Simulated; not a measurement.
# F2Cu2, revPBE: a self-consistent calculation at fixed positions

Program: an electronic-structure code (development build), plane waves with its own PAW datasets. The cell is a known structure type with other elements put in, at an estimated volume. It was generated, and needn't be a real material.

## Input

Lengths are in Å, energies in eV and positions fractional. Keys for the starting density, mixing and convergence are left out.

```yaml
crystal:
  lattice:
    - [3.05669906, 0.0, 0.0]
    - [0.0, 3.05669906, 0.0]
    - [0.0, 0.0, 5.37452712]
  atoms:
    - { symbol: F, position: [0.0, 0.0, 0.25] }
    - { symbol: F, position: [0.0, 0.0, 0.75] }
    - { symbol: Cu, position: [0.5, 0.0, 0.0] }
    - { symbol: Cu, position: [0.0, 0.5, 0.5] }
kpoints:
  mp_grid: { grid: [6, 6, 4], shift: [0.0, 0.0, 0.0] }
magnetization:
  spin_polarized: false
scf:
  occupations: { method: fermi_dirac, width: 0.0111 }
  lower_state_search: "off"
hamiltonian:
  pseudopotentials: { kind: paw }
  xc: revpbe
basis:
  ecutwfc: 420
```

## Result

- Free energy: -14874.9692 eV per cell, -3718.7423 eV per atom (its zero depends on the PAW datasets)
- Energy extrapolated to zero smearing: -14874.9690 eV per cell
- Valence electrons: 52
- k-points at the start of the run: 30
- Spin: not polarised

Electrons near each atom are the smooth valence density's integral over a sphere (radii in Å: F 0.96, Cu 1.40). The spheres may overlap, only waves up to 11 Å⁻¹ are summed, and the values aren't ionic charges.

| Atom | Electrons |
|---|---|
| F 1 | 6.74 |
| F 2 | 6.74 |
| Cu 3 | 18.54 |
| Cu 4 | 18.54 |

Long-wave Fourier components of the smooth valence density, as its integral over the cell times exp(-iG·r), in electrons:

| h k l | d, Å | Re | Im |
|---|---|---|---|
| 0 1 0 | 3.057 | 10.9 | 0.00 |
| 1 0 0 | 3.057 | 10.9 | 0.00 |
| 0 0 2 | 2.687 | 17.5 | 0.00 |
| 0 1 1 | 2.657 | 27.6 | 0.00 |
| 0 1 -1 | 2.657 | 27.6 | 0.00 |
| 1 0 1 | 2.657 | -27.6 | 0.00 |
| 1 0 -1 | 2.657 | -27.6 | 0.00 |
| 1 1 0 | 2.161 | -15.8 | 0.00 |
| 1 -1 0 | 2.161 | -15.8 | 0.00 |
| 0 1 2 | 2.018 | -8.07 | 0.00 |
| 0 1 -2 | 2.018 | -8.07 | 0.00 |
| 1 0 2 | 2.018 | -8.07 | 0.00 |
| 1 0 -2 | 2.018 | -8.07 | 0.00 |
| 1 1 2 | 1.684 | -26.2 | 0.00 |

This state isn't known to be the ground state.
